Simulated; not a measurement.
# Pd2Ca, PBE: a self-consistent calculation at fixed positions

Program: an electronic-structure code (development build), plane waves with its own PAW datasets. The cell is strained, with displaced atoms. It was generated, and needn't be a real material.

## Input

Lengths are in Å, energies in eV and positions fractional. Keys for the starting density, mixing and convergence are left out.

```yaml
crystal:
  lattice:
    - [-0.007177, 4.047393, 0.012933]
    - [4.063366, -0.007177, -0.042661]
    - [2.077761, 2.005052, -4.679436]
  atoms:
    - { symbol: Pd, position: [0.751487, 0.238555, 0.496699] }
    - { symbol: Pd, position: [0.248119, 0.738993, 0.518542] }
    - { symbol: Ca, position: [0.025169, 0.017022, 0.994099] }
kpoints:
  mp_grid: { grid: [5, 5, 4], shift: [0.5, 0.5, 0.0] }
magnetization:
  spin_polarized: false
scf:
  occupations: { method: fermi_dirac }
  lower_state_search: "off"
hamiltonian:
  pseudopotentials: { kind: paw }
  xc: pbe
basis:
  ecutwfc: 420
```

## Result

- Free energy: -15763.4799 eV per cell, -5254.4933 eV per atom (its zero depends on the PAW datasets)
- Energy extrapolated to zero smearing: -15763.4518 eV per cell
- Valence electrons: 46
- k-points at the start of the run: 51
- Spin: not polarised

Electrons near each atom are the smooth valence density's integral over a sphere (radii in Å: Pd 1.40, Ca 1.40). The spheres may overlap, only waves up to 11 Å⁻¹ are summed, and the values aren't ionic charges.

| Atom | Electrons |
|---|---|
| Pd 1 | 17.13 |
| Pd 2 | 17.14 |
| Ca 3 | 8.41 |

Long-wave Fourier components of the smooth valence density, as its integral over the cell times exp(-iG·r), in electrons:

| h k l | d, Å | Re | Im |
|---|---|---|---|
| 0 0 1 | 4.664 | -22.4 | 1.72 |
| 0 1 1 | 3.754 | 4.65 | -0.50 |
| 1 0 0 | 3.721 | 6.74 | -1.03 |
| 1 0 1 | 3.704 | 8.02 | -0.86 |
| 0 1 0 | 3.696 | 6.48 | -0.69 |
| 1 -1 0 | 2.872 | -17.0 | 1.28 |
| 1 1 1 | 2.862 | -17.1 | -1.78 |
| 0 1 2 | 2.495 | 7.39 | -0.21 |
| 1 0 -1 | 2.473 | 3.03 | -0.97 |
| 1 -1 -1 | 2.467 | 24.0 | -0.82 |
| 1 0 2 | 2.458 | 2.18 | -0.15 |
| 1 1 2 | 2.451 | 23.7 | -1.36 |
| 0 1 -1 | 2.444 | 5.81 | -0.50 |
| 1 1 0 | 2.428 | 23.5 | 0.17 |

This state isn't known to be the ground state.
